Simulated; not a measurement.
# Sb6Ta2, a composed functional: a self-consistent calculation at fixed positions

Program: an electronic-structure code (development build), plane waves with its own PAW datasets. The cell is a known structure type with other elements put in, then strained and with its atoms displaced. It was generated, and needn't be a real material.

## Input

Lengths are in Å, energies in eV and positions fractional. Keys for the starting density, mixing and convergence are left out.

```yaml
crystal:
  lattice:
    - [4.010678, -0.072495, 0.011706]
    - [2.220732, -12.114767, 0.059634]
    - [-0.011716, 0.018118, -4.08881]
  atoms:
    - { symbol: Sb, position: [0.198887, 0.406401, 0.726744] }
    - { symbol: Sb, position: [0.617385, 0.593639, 0.232284] }
    - { symbol: Sb, position: [0.98388, 0.862262, 0.275628] }
    - { symbol: Sb, position: [0.858192, 0.142677, 0.748522] }
    - { symbol: Ta, position: [0.075391, 0.663441, 0.75831] }
    - { symbol: Ta, position: [0.7539, 0.350019, 0.259307] }
    - { symbol: Sb, position: [0.341253, 0.148956, 0.252426] }
    - { symbol: Sb, position: [0.505843, 0.854805, 0.735706] }
kpoints:
  mp_grid: { grid: [5, 2, 5], shift: [0.5, 0.5, 0.5] }
magnetization:
  spin_polarized: false
scf:
  occupations: { method: fermi_dirac }
  lower_state_search: "off"
hamiltonian:
  pseudopotentials: { kind: paw }
  xc: { exchange: rpbe, correlation: pbe }
basis:
  ecutwfc: 420
```

## Result

- Free energy: -58846.4191 eV per cell, -7355.8024 eV per atom (its zero depends on the PAW datasets)
- Energy extrapolated to zero smearing: -58846.3518 eV per cell
- Valence electrons: 116
- k-points at the start of the run: 25
- Spin: not polarised

Electrons near each atom are the smooth valence density's integral over a sphere (radii in Å: Sb 1.40, Ta 1.40). The spheres may overlap, only waves up to 11 Å⁻¹ are summed, and the values aren't ionic charges.

| Atom | Electrons |
|---|---|
| Sb 1 | 13.18 |
| Sb 2 | 13.17 |
| Sb 3 | 13.20 |
| Sb 4 | 13.16 |
| Ta 5 | 10.94 |
| Ta 6 | 10.97 |
| Sb 7 | 13.19 |
| Sb 8 | 13.24 |

Long-wave Fourier components of the smooth valence density, as its integral over the cell times exp(-iG·r), in electrons:

| h k l | d, Å | Re | Im |
|---|---|---|---|
| 0 1 0 | 12.072 | -1.97 | 0.10 |
| 0 2 0 | 6.036 | -10.2 | 1.02 |
| 0 0 1 | 4.089 | -3.43 | 0.05 |
| 0 3 0 | 4.024 | -18.3 | -0.53 |
| 1 1 0 | 3.978 | -0.57 | -0.70 |
| 1 0 0 | 3.932 | 4.03 | 2.43 |
| 0 1 -1 | 3.883 | 1.36 | -0.17 |
| 0 1 1 | 3.862 | -4.26 | 1.11 |
| 1 2 0 | 3.641 | -1.11 | 1.78 |
| 1 -1 0 | 3.538 | 2.42 | 1.37 |
| 0 2 -1 | 3.399 | 4.30 | -3.94 |
| 0 2 1 | 3.372 | -3.59 | -6.57 |
| 1 3 0 | 3.140 | -6.71 | -6.34 |
| 1 -2 0 | 3.031 | -6.15 | -4.16 |

This state isn't known to be the ground state.
